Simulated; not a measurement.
# PtPd, PBE: a self-consistent calculation at fixed positions

Program: an electronic-structure code (development build), plane waves with its own PAW datasets. The cell is a known structure type with other elements put in, then strained and with its atoms displaced. It was generated, and needn't be a real material.

## Input

Lengths are in Å, energies in eV and positions fractional. Keys for the starting density, mixing and convergence are left out.

```yaml
crystal:
  lattice:
    - [3.113711, -0.016582, 0.027496]
    - [-0.016582, 3.129081, -0.00307]
    - [0.027496, -0.00307, 3.122724]
  atoms:
    - { symbol: Pt, position: [0.929254, 0.087523, 0.017742] }
    - { symbol: Pd, position: [0.518351, 0.472102, 0.521436] }
kpoints:
  mp_grid: { grid: [6, 6, 6], shift: [0.0, 0.5, 0.0] }
magnetization:
  spin_polarized: false
scf:
  occupations: { method: fermi_dirac }
  lower_state_search: "off"
hamiltonian:
  pseudopotentials: { kind: paw }
  xc: pbe
basis:
  ecutwfc: 420
```

## Result

- Free energy: -19494.7609 eV per cell, -9747.3804 eV per atom (its zero depends on the PAW datasets)
- Energy extrapolated to zero smearing: -19494.7245 eV per cell
- Valence electrons: 36
- k-points at the start of the run: 108
- Spin: not polarised

Electrons near each atom are the smooth valence density's integral over a sphere (radii in Å: Pt 1.40, Pd 1.40). The spheres may overlap, only waves up to 11 Å⁻¹ are summed, and the values aren't ionic charges.

| Atom | Electrons |
|---|---|
| Pt 1 | 17.17 |
| Pd 2 | 17.63 |

Long-wave Fourier components of the smooth valence density, as its integral over the cell times exp(-iG·r), in electrons:

| h k l | d, Å | Re | Im |
|---|---|---|---|
| 0 1 0 | 3.129 | -2.22 | -8.00 |
| 0 0 1 | 3.122 | -0.70 | 0.36 |
| 1 0 0 | 3.113 | -1.76 | 6.22 |
| 1 0 1 | 2.224 | 15.4 | 0.36 |
| 1 -1 0 | 2.219 | 12.3 | 3.88 |
| 0 1 -1 | 2.212 | 14.9 | -0.59 |
| 0 1 1 | 2.208 | 14.4 | -4.25 |
| 1 1 0 | 2.195 | 15.7 | -0.28 |
| 1 0 -1 | 2.185 | 14.6 | 4.05 |
| 1 -1 1 | 1.821 | -2.39 | 6.75 |
| 1 1 1 | 1.805 | -1.11 | -0.67 |
| 1 -1 -1 | 1.797 | -3.79 | 5.60 |
| 1 1 -1 | 1.786 | -0.88 | -1.15 |
| 0 2 0 | 1.565 | 6.04 | -1.73 |

This state isn't known to be the ground state.
